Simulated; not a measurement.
# NbCuN2, r2SCAN: a self-consistent calculation at fixed positions

Program: an electronic-structure code (development build), plane waves with its own PAW datasets. The cell is a known structure type with other elements put in, then strained and with its atoms displaced. It was generated, and needn't be a real material.

## Input

Lengths are in Å, energies in eV and positions fractional. Keys for the starting density, mixing and convergence are left out.

```yaml
crystal:
  lattice:
    - [3.13258, -0.017973, -0.008461]
    - [-1.581855, 2.654245, -0.056843]
    - [-0.005306, -1.894217, 5.662016]
  atoms:
    - { symbol: Nb, position: [0.526239, 0.060412, 0.526422], spin: 1.0 }
    - { symbol: Cu, position: [0.006721, 0.04887, 0.992538], spin: 1.0 }
    - { symbol: "N", position: [0.165487, 0.266182, 0.377766] }
    - { symbol: "N", position: [0.871723, 0.792429, 0.623198] }
kpoints:
  mp_grid: { grid: [7, 7, 3], shift: [0.5, 0.0, 0.0] }
magnetization:
  spin_polarized: true
scf:
  occupations: { method: fermi_dirac }
hamiltonian:
  pseudopotentials: { kind: paw }
  xc: r2scan
basis:
  ecutwfc: 500
```

## Result

- Free energy: -11962.3846 eV per cell, -2990.5962 eV per atom (its zero depends on the PAW datasets)
- Energy extrapolated to zero smearing: -11962.3834 eV per cell
- Valence electrons: 42
- k-points at the start of the run: 74
- Spin: collinear, with every site's spin moment under 0.01 μB

Electrons near each atom are the smooth valence density's integral over a sphere (radii in Å: Nb 1.40, Cu 1.40, N 1.02). The spheres may overlap, only waves up to 11 Å⁻¹ are summed, and the values aren't ionic charges.

| Atom | Electrons |
|---|---|
| Nb 1 | 13.10 |
| Cu 2 | 18.35 |
| N 3 | 5.25 |
| N 4 | 5.52 |

Long-wave Fourier components of the smooth valence density, as its integral over the cell times exp(-iG·r), in electrons:

| h k l | d, Å | Re | Im |
|---|---|---|---|
| 0 0 1 | 5.617 | 0.56 | 2.51 |
| 0 0 2 | 2.808 | 20.2 | -0.74 |
| 1 -1 0 | 2.667 | 12.9 | 2.68 |
| 1 0 0 | 2.636 | 11.7 | -0.04 |
| 0 1 -1 | 2.630 | 11.1 | -4.24 |
| 1 -1 1 | 2.593 | 17.1 | 4.37 |
| 1 0 -1 | 2.576 | 19.8 | -1.30 |
| 0 1 0 | 2.489 | 18.0 | -6.03 |
| 0 1 -2 | 2.287 | 11.1 | -4.23 |
| 1 -1 -1 | 2.259 | 11.4 | 4.03 |
| 1 0 1 | 2.233 | 11.7 | -0.79 |
| 1 -1 2 | 2.131 | 4.57 | 4.56 |
| 1 0 -2 | 2.128 | 3.95 | -1.94 |
| 0 1 1 | 2.034 | 4.59 | -0.32 |

This state isn't known to be the ground state.
